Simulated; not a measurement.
# CuI2, PBE with spin-orbit coupling: a self-consistent calculation at fixed positions

Program: an electronic-structure code (development build), plane waves with its own PAW datasets. The cell is a known structure type with other elements put in, then strained and with its atoms displaced. It was generated, and needn't be a real material.

## Input

Lengths are in Å, energies in eV and positions fractional. Keys for the starting density, mixing and convergence are left out.

```yaml
crystal:
  lattice:
    - [4.311383, -0.015398, -0.029758]
    - [-2.169026, 3.781258, -0.032143]
    - [-0.04558, -0.083167, 6.705651]
  atoms:
    - { symbol: Cu, position: [0.986086, 0.002729, 0.964471], spin: 1, spin_axis: [-0.0068, -0.0124, 0.9999] }
    - { symbol: I, position: [0.291798, 0.644325, 0.254428] }
    - { symbol: I, position: [0.679312, 0.309285, 0.716786] }
kpoints:
  mp_grid: { grid: [5, 5, 3], shift: [0.0, 0.5, 0.0] }
magnetization:
  noncollinear: true
  spin_orbit: true
scf:
  occupations: { method: methfessel_paxton, width: 0.1559 }
hamiltonian:
  pseudopotentials: { kind: paw_fr }
  xc: pbe
basis:
  ecutwfc: 420
```

## Result

- Free energy: -21657.0262 eV per cell, -7219.0087 eV per atom (its zero depends on the PAW datasets)
- Energy extrapolated to zero smearing: -21657.0238 eV per cell
- Valence electrons: 53
- k-points at the start of the run: 75
- Spin: spinor wavefunctions
- Total spin moment of the cell: about (0.1, 0.0, 0.1) μB

Electrons near each atom are the smooth valence density's integral over a sphere (radii in Å: Cu 1.40, I 1.40). The spheres may overlap, only waves up to 11 Å⁻¹ are summed, and the values aren't ionic charges. The spin moments are the program's own, under a smooth weight round each atom that overlaps its neighbours', so an atom can show some of a neighbour's spin and they needn't add up to the total.

| Atom | Electrons | Spin moment (x, y, z), μB |
|---|---|---|
| Cu 1 | 17.91 | 0.02, 0.01, 0.02 |
| I 2 | 14.96 | 0.01, 0.00, 0.01 |
| I 3 | 14.98 | 0.01, 0.00, 0.01 |

Long-wave Fourier components of the smooth valence density, as its integral over the cell times exp(-iG·r), in electrons:

| h k l | d, Å | Re | Im |
|---|---|---|---|
| 0 0 1 | 6.704 | 13.8 | 3.60 |
| 0 1 0 | 3.773 | 4.09 | -2.00 |
| 1 -1 0 | 3.755 | 0.38 | 2.50 |
| 1 0 0 | 3.731 | 7.52 | 0.64 |
| 0 0 2 | 3.352 | -7.43 | 2.72 |
| 0 1 -1 | 3.323 | -2.91 | -4.60 |
| 1 0 -1 | 3.295 | 36.0 | -2.04 |
| 1 -1 1 | 3.277 | 32.3 | 5.50 |
| 1 -1 -1 | 3.276 | 0.26 | 0.38 |
| 0 1 1 | 3.253 | 33.9 | 7.71 |
| 1 0 1 | 3.227 | -4.54 | 1.15 |
| 0 1 -2 | 2.537 | 23.7 | -6.41 |
| 1 0 -2 | 2.524 | 14.5 | -4.88 |
| 1 -1 2 | 2.501 | 18.8 | 7.93 |

This state isn't known to be the ground state.
